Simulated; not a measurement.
# Cr2Se2, a composed functional: a self-consistent calculation at fixed positions

Program: an electronic-structure code (development build), plane waves with its own PAW datasets. The cell is a known structure type with other elements put in, then strained and with its atoms displaced. It was generated, and needn't be a real material.

## Input

Lengths are in Å, energies in eV and positions fractional. Keys for the starting density, mixing and convergence are left out.

```yaml
crystal:
  lattice:
    - [2.090898, 3.159089, -0.054727]
    - [2.077186, -3.150217, -0.048163]
    - [1.494233, 0.00946, -6.463396]
  atoms:
    - { symbol: Cr, position: [0.049831, 0.044197, 0.972898] }
    - { symbol: Cr, position: [0.989408, 0.999507, 0.474175] }
    - { symbol: Se, position: [0.351535, 0.735561, 0.761212] }
    - { symbol: Se, position: [0.649828, 0.318264, 0.25451] }
kpoints:
  mp_grid: { grid: [5, 5, 3], shift: [0.5, 0.0, 0.5] }
magnetization:
  spin_polarized: false
scf:
  occupations: { method: fermi_dirac, width: 0.0225 }
  lower_state_search: "off"
hamiltonian:
  pseudopotentials: { kind: paw }
  xc: { exchange: { pbe: 0.23, b88: 0.77 }, correlation: vwn5 }
basis:
  ecutwfc: 420
```

## Result

- Free energy: -17847.0755 eV per cell, -4461.7689 eV per atom (its zero depends on the PAW datasets)
- Energy extrapolated to zero smearing: -17847.0627 eV per cell
- Valence electrons: 60
- k-points at the start of the run: 38
- Spin: not polarised

Electrons near each atom are the smooth valence density's integral over a sphere (radii in Å: Cr 1.40, Se 1.40). The spheres may overlap, only waves up to 11 Å⁻¹ are summed, and the values aren't ionic charges.

| Atom | Electrons |
|---|---|
| Cr 1 | 13.06 |
| Cr 2 | 13.06 |
| Se 3 | 15.16 |
| Se 4 | 15.09 |

Long-wave Fourier components of the smooth valence density, as the integral over the cell of the density times exp(-iG·r), in electrons:

| h k l | d, Å | Re | Im |
|---|---|---|---|
| 0 0 1 | 6.425 | 0.60 | 0.07 |
| 1 0 0 | 3.407 | 5.78 | -2.43 |
| 0 1 0 | 3.395 | 13.9 | -1.75 |
| 1 0 1 | 3.313 | 18.5 | -4.71 |
| 0 1 1 | 3.300 | -21.8 | 2.18 |
| 0 0 2 | 3.212 | -4.23 | 8.74 |
| 1 -1 0 | 3.155 | 5.41 | -2.05 |
| 1 -1 1 | 2.834 | -16.3 | -2.75 |
| 1 -1 -1 | 2.829 | 15.5 | 2.44 |
| 1 0 -1 | 2.777 | -17.9 | -4.10 |
| 0 1 -1 | 2.772 | 18.9 | -4.76 |
| 1 0 2 | 2.631 | 28.9 | 2.26 |
| 0 1 2 | 2.622 | 20.8 | 2.19 |
| 1 -1 2 | 2.253 | 24.4 | 5.79 |

This state isn't known to be the ground state. Spin polarisation was switched off, and a magnetic state may lie much lower.
